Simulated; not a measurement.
# B2Ir3Er, PBE +U: a self-consistent calculation at fixed positions

Program: an electronic-structure code (development build), plane waves with its own PAW datasets. The cell is strained, with displaced atoms. It was generated, and needn't be a real material.

## Input

Lengths are in Å, energies in eV and positions fractional. Keys for the starting density, mixing and convergence are left out.

```yaml
crystal:
  lattice:
    - [5.469029, -0.000942, 0.00503]
    - [2.735331, -4.742998, 0.008953]
    - [0.062777, 0.004245, -3.145364]
  atoms:
    - { symbol: B, position: [0.314927, 0.366433, 0.062286] }
    - { symbol: B, position: [0.64601, 0.688909, 0.03116] }
    - { symbol: Ir, position: [0.495473, 0.500284, 0.498889], spin: 1.0 }
    - { symbol: Ir, position: [0.997921, 0.498641, 0.513627], spin: 1.0 }
    - { symbol: Ir, position: [0.512711, 0.976743, 0.490377], spin: 1.0 }
    - { symbol: Er, position: [0.999819, 0.982885, 0.009801], spin: 3.0 }
kpoints:
  mp_grid: { grid: [4, 4, 6], shift: [0.0, 0.0, 0.0] }
magnetization:
  spin_polarized: true
scf:
  occupations: { method: fermi_dirac, width: 0.0534 }
hamiltonian:
  pseudopotentials: { kind: paw }
  xc: pbe
  hubbard:
    projectors: all-electron-ortho-atomic
    sites: [{ species: Er, l: f, u_eff: 5.24 }]
basis:
  ecutwfc: 420
```

## Result

- Free energy: -48207.7249 eV per cell, -8034.6208 eV per atom (its zero depends on the PAW datasets)
- Energy extrapolated to zero smearing: -48207.7093 eV per cell
- Valence electrons: 79
- k-points at the start of the run: 52
- Spin: collinear
- Total spin moment of the cell: about 3.0 μB

Electrons near each atom are the smooth valence density's integral over a sphere (radii in Å: B 1.15, Ir 1.40, Er 1.40). The spheres may overlap, only waves up to 11 Å⁻¹ are summed, and the values aren't ionic charges. The spin moments are the program's own, from other spheres that don't overlap.

| Atom | Electrons | Spin moment, μB |
|---|---|---|
| B 1 | 3.20 | -0.01 |
| B 2 | 3.31 | -0.01 |
| Ir 3 | 16.37 | 0.00 |
| Ir 4 | 16.32 | -0.01 |
| Ir 5 | 16.37 | 0.00 |
| Er 6 | 19.86 | 2.98 |

Eigenvalues of the Hubbard occupation matrices (spin up; spin down):

- Er 6 4f: 1.00 1.00 1.00 1.00 1.00 1.00 1.00; 0.01 0.01 0.03 1.00 1.00 1.00 1.00

Long-wave Fourier components of the smooth valence density, as its integral over the cell times exp(-iG·r), in electrons:

| h k l | d, Å | Re | Im |
|---|---|---|---|
| 0 1 0 | 4.742 | 1.97 | 4.25 |
| 1 1 0 | 4.738 | 2.38 | 1.24 |
| 1 0 0 | 4.736 | 2.34 | 0.62 |
| 0 0 1 | 3.145 | -13.6 | -1.68 |
| 1 2 0 | 2.737 | 6.35 | 0.42 |
| 1 -1 0 | 2.737 | 6.59 | 1.61 |
| 2 1 0 | 2.734 | 6.45 | 0.71 |
| 1 0 1 | 2.642 | 20.4 | 0.27 |
| 1 1 1 | 2.639 | 20.8 | 1.17 |
| 0 1 -1 | 2.625 | 20.5 | 2.03 |
| 0 1 1 | 2.618 | 20.5 | -1.14 |
| 1 1 -1 | 2.602 | 20.0 | 2.65 |
| 1 0 -1 | 2.599 | 20.5 | -1.44 |
| 0 2 0 | 2.371 | 33.0 | 5.16 |

This state isn't known to be the ground state. An open f shell has many self-consistent states, and a run often ends in a higher one.
